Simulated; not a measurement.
# LaSi2In2, a composed functional: a self-consistent calculation at fixed positions

Program: an electronic-structure code (development build), plane waves with its own PAW datasets. The cell is a known structure type with other elements put in, at an estimated volume. It was generated, and needn't be a real material.

## Input

Lengths are in Å, energies in eV and positions fractional. Keys for the starting density, mixing and convergence are left out.

```yaml
crystal:
  lattice:
    - [0.0, 4.47547, 0.0]
    - [4.47547, 0.0, 0.0]
    - [2.237735, 2.237735, -5.61383]
  atoms:
    - { symbol: La, position: [0.0, 0.0, 0.0] }
    - { symbol: Si, position: [0.38, 0.38, 0.24] }
    - { symbol: Si, position: [0.62, 0.62, 0.76] }
    - { symbol: In, position: [0.75, 0.25, 0.5] }
    - { symbol: In, position: [0.25, 0.75, 0.5] }
kpoints:
  mp_grid: { grid: [3, 3, 2], shift: [0, 0, 0] }
magnetization:
  spin_polarized: false
scf:
  occupations: { method: fermi_dirac }
hamiltonian:
  pseudopotentials: { kind: paw }
  xc: { preset: r2scan0, exx: 0.157 }
basis:
  ecutwfc: 500
```

## Result

The hybrid ran on the mesh above. Its free energy and density were then corrected to a 4×4×3 mesh, by adding the change that an r2SCAN run showed between the two meshes.

- Free energy: -18766.4913 eV per cell, -3753.2983 eV per atom (its zero depends on the PAW datasets)
- Valence electrons: 45
- k-points at the start of the run: 8
- Spin: not polarised

Electrons near each atom are the smooth valence density's integral over a sphere (radii in Å: La 1.40, Si 1.40, In 1.40). The spheres may overlap, only waves up to 11 Å⁻¹ are summed, and the values aren't ionic charges.

| Atom | Electrons |
|---|---|
| La 1 | 8.11 |
| Si 2 | 3.33 |
| Si 3 | 3.33 |
| In 4 | 11.66 |
| In 5 | 11.66 |

Long-wave Fourier components of the smooth valence density, as its integral over the cell times exp(-iG·r), in electrons:

| h k l | d, Å | Re | Im |
|---|---|---|---|
| 0 0 1 | 5.614 | -13.5 | 0.00 |
| 0 1 0 | 4.157 | 3.02 | 0.00 |
| 0 1 1 | 4.157 | 3.03 | 0.00 |
| 1 0 0 | 4.157 | 3.02 | 0.00 |
| 1 0 1 | 4.157 | 3.03 | 0.00 |
| 1 1 1 | 3.165 | -9.09 | 0.00 |
| 1 -1 0 | 3.165 | -9.16 | 0.00 |
| 0 1 2 | 2.871 | 4.81 | 0.00 |
| 0 1 -1 | 2.871 | 4.81 | 0.00 |
| 1 0 2 | 2.871 | 4.81 | 0.00 |
| 1 0 -1 | 2.871 | 4.81 | 0.00 |
| 0 0 2 | 2.807 | 15.9 | 0.00 |
| 1 1 0 | 2.757 | 17.4 | 0.00 |
| 1 1 2 | 2.757 | 17.4 | 0.00 |

This state isn't known to be the ground state.
